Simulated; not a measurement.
# Bi4Sm2Au2, r2SCAN: a self-consistent calculation at fixed positions

Program: an electronic-structure code (development build), plane waves with its own PAW datasets. The cell is a known structure type with other elements put in, then strained and with its atoms displaced. It was generated, and needn't be a real material.

## Input

Lengths are in Å, energies in eV and positions fractional. Keys for the starting density, mixing and convergence are left out.

```yaml
crystal:
  lattice:
    - [4.718176, -0.040023, -0.01022]
    - [-0.040023, 4.722537, 0.013666]
    - [-0.021815, 0.029168, 10.10044]
  atoms:
    - { symbol: Bi, position: [0.27618, 0.278822, 0.815197] }
    - { symbol: Bi, position: [0.754143, 0.775447, 0.174439] }
    - { symbol: Sm, position: [0.746133, 0.741483, 0.75898], spin: 5.0 }
    - { symbol: Sm, position: [0.241863, 0.253422, 0.232919], spin: -5.0 }
    - { symbol: Bi, position: [0.763653, 0.229534, 0.502696] }
    - { symbol: Bi, position: [0.27247, 0.769775, 0.502938] }
    - { symbol: Au, position: [0.725735, 0.235142, 0.980508] }
    - { symbol: Au, position: [0.258719, 0.772667, 8.4e-05] }
kpoints:
  mp_grid: { grid: [4, 4, 2], shift: [0.0, 0.0, 0.5] }
magnetization:
  spin_polarized: true
scf:
  occupations: { method: methfessel_paxton, width: 0.0386 }
hamiltonian:
  pseudopotentials: { kind: paw }
  xc: r2scan
basis:
  ecutwfc: 500
```

## Result

- Free energy: -92492.2677 eV per cell, -11561.5335 eV per atom (its zero depends on the PAW datasets)
- Energy extrapolated to zero smearing: -92492.2679 eV per cell
- Valence electrons: 130
- k-points at the start of the run: 16
- Spin: collinear
- Total spin moment of the cell: about 0.0 μB

Electrons near each atom are the smooth valence density's integral over a sphere (radii in Å: Bi 1.40, Sm 1.40, Au 1.40). The spheres may overlap, only waves up to 11 Å⁻¹ are summed, and the values aren't ionic charges. The spin moments are the program's own, from other spheres that don't overlap.

| Atom | Electrons | Spin moment, μB |
|---|---|---|
| Bi 1 | 12.93 | -0.02 |
| Bi 2 | 12.90 | 0.04 |
| Sm 3 | 13.70 | 5.63 |
| Sm 4 | 13.67 | -5.67 |
| Bi 5 | 12.84 | -0.02 |
| Bi 6 | 12.84 | 0.02 |
| Au 7 | 17.89 | 0.00 |
| Au 8 | 17.85 | 0.01 |

Long-wave Fourier components of the smooth valence density, as the integral over the cell of the density times exp(-iG·r), in electrons:

| h k l | d, Å | Re | Im |
|---|---|---|---|
| 0 0 1 | 10.100 | 22.5 | 3.16 |
| 0 0 2 | 5.050 | 15.4 | 0.81 |
| 0 1 0 | 4.722 | 5.36 | -0.02 |
| 1 0 0 | 4.718 | -5.06 | 0.10 |
| 0 1 1 | 4.287 | -1.13 | -3.36 |
| 1 0 -1 | 4.281 | 2.31 | 2.79 |
| 0 1 -1 | 4.268 | 2.56 | 3.51 |
| 1 0 1 | 4.267 | -8.25 | -3.24 |
| 0 1 2 | 3.459 | 20.2 | -1.13 |
| 1 0 -2 | 3.455 | -10.0 | 2.04 |
| 1 0 2 | 3.440 | 4.92 | -1.67 |
| 0 1 -2 | 3.439 | -7.43 | 3.23 |
| 0 0 3 | 3.367 | -14.5 | 3.51 |
| 1 -1 0 | 3.366 | -6.46 | 1.90 |

This state isn't known to be the ground state. An open f shell has many self-consistent states, and a run often ends in a higher one.
